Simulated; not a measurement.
# Sb2K4Ag2, PBE: a self-consistent calculation at fixed positions

Program: an electronic-structure code (development build), plane waves with its own PAW datasets. The cell is a crystal's, with a point defect. It was generated, and needn't be a real material.

## Input

Lengths are in Å, energies in eV and positions fractional. Keys for the starting density, mixing and convergence are left out.

```yaml
crystal:
  lattice:
    - [5.181558, 4.022962, 0.023183]
    - [5.480128, -4.398966, 0.143359]
    - [-0.10018, 0.091039, -6.406025]
  atoms:
    - { symbol: Sb, position: [0.668597, 0.983901, 0.754757] }
    - { symbol: K, position: [0.313876, 0.017726, 0.273182] }
    - { symbol: K, position: [0.980143, 0.681173, 0.234827] }
    - { symbol: K, position: [0.029572, 0.319321, 0.740854] }
    - { symbol: Ag, position: [0.49101, 0.512496, 0.993985] }
    - { symbol: Ag, position: [0.498954, 0.496745, 0.503309] }
    - { symbol: K, position: [0.218694, 0.781191, 0.74834] }
    - { symbol: Sb, position: [0.761881, 0.237965, 0.242501] }
kpoints:
  mp_grid: { grid: [3, 3, 3], shift: [0.0, 0.0, 0.5] }
magnetization:
  spin_polarized: false
scf:
  occupations: { method: fermi_dirac }
  lower_state_search: "off"
hamiltonian:
  pseudopotentials: { kind: paw }
  xc: pbe
basis:
  ecutwfc: 420
```

## Result

- Free energy: -34300.6312 eV per cell, -4287.5789 eV per atom (its zero depends on the PAW datasets)
- Energy extrapolated to zero smearing: -34300.5485 eV per cell
- Valence electrons: 104
- k-points at the start of the run: 14
- Spin: not polarised

Electrons near each atom are the smooth valence density's integral over a sphere (radii in Å: Sb 1.40, K 1.40, Ag 1.40). The spheres may overlap, only waves up to 11 Å⁻¹ are summed, and the values aren't ionic charges.

| Atom | Electrons |
|---|---|
| Sb 1 | 12.92 |
| K 2 | 7.83 |
| K 3 | 7.82 |
| K 4 | 7.82 |
| Ag 5 | 17.95 |
| Ag 6 | 17.97 |
| K 7 | 7.94 |
| Sb 8 | 13.04 |

Long-wave Fourier components of the smooth valence density, as the integral over the cell of the density times exp(-iG·r), in electrons:

| h k l | d, Å | Re | Im |
|---|---|---|---|
| 0 1 0 | 6.831 | -17.8 | -4.24 |
| 0 0 1 | 6.402 | 0.13 | 1.19 |
| 1 0 0 | 6.381 | -26.6 | 8.77 |
| 1 1 0 | 5.319 | 34.1 | 4.39 |
| 0 1 -1 | 4.770 | 7.63 | -2.60 |
| 0 1 1 | 4.579 | -8.79 | 6.59 |
| 1 0 1 | 4.525 | 4.50 | -2.61 |
| 1 0 -1 | 4.514 | -3.47 | 4.88 |
| 1 -1 0 | 4.202 | 3.75 | 5.57 |
| 1 1 -1 | 4.152 | 4.69 | 8.61 |
| 1 1 1 | 4.033 | -3.43 | -6.29 |
| 1 -1 1 | 3.557 | -22.5 | 5.91 |
| 1 -1 -1 | 3.470 | 21.1 | -1.01 |
| 0 2 0 | 3.416 | 20.3 | -0.26 |

This state isn't known to be the ground state.
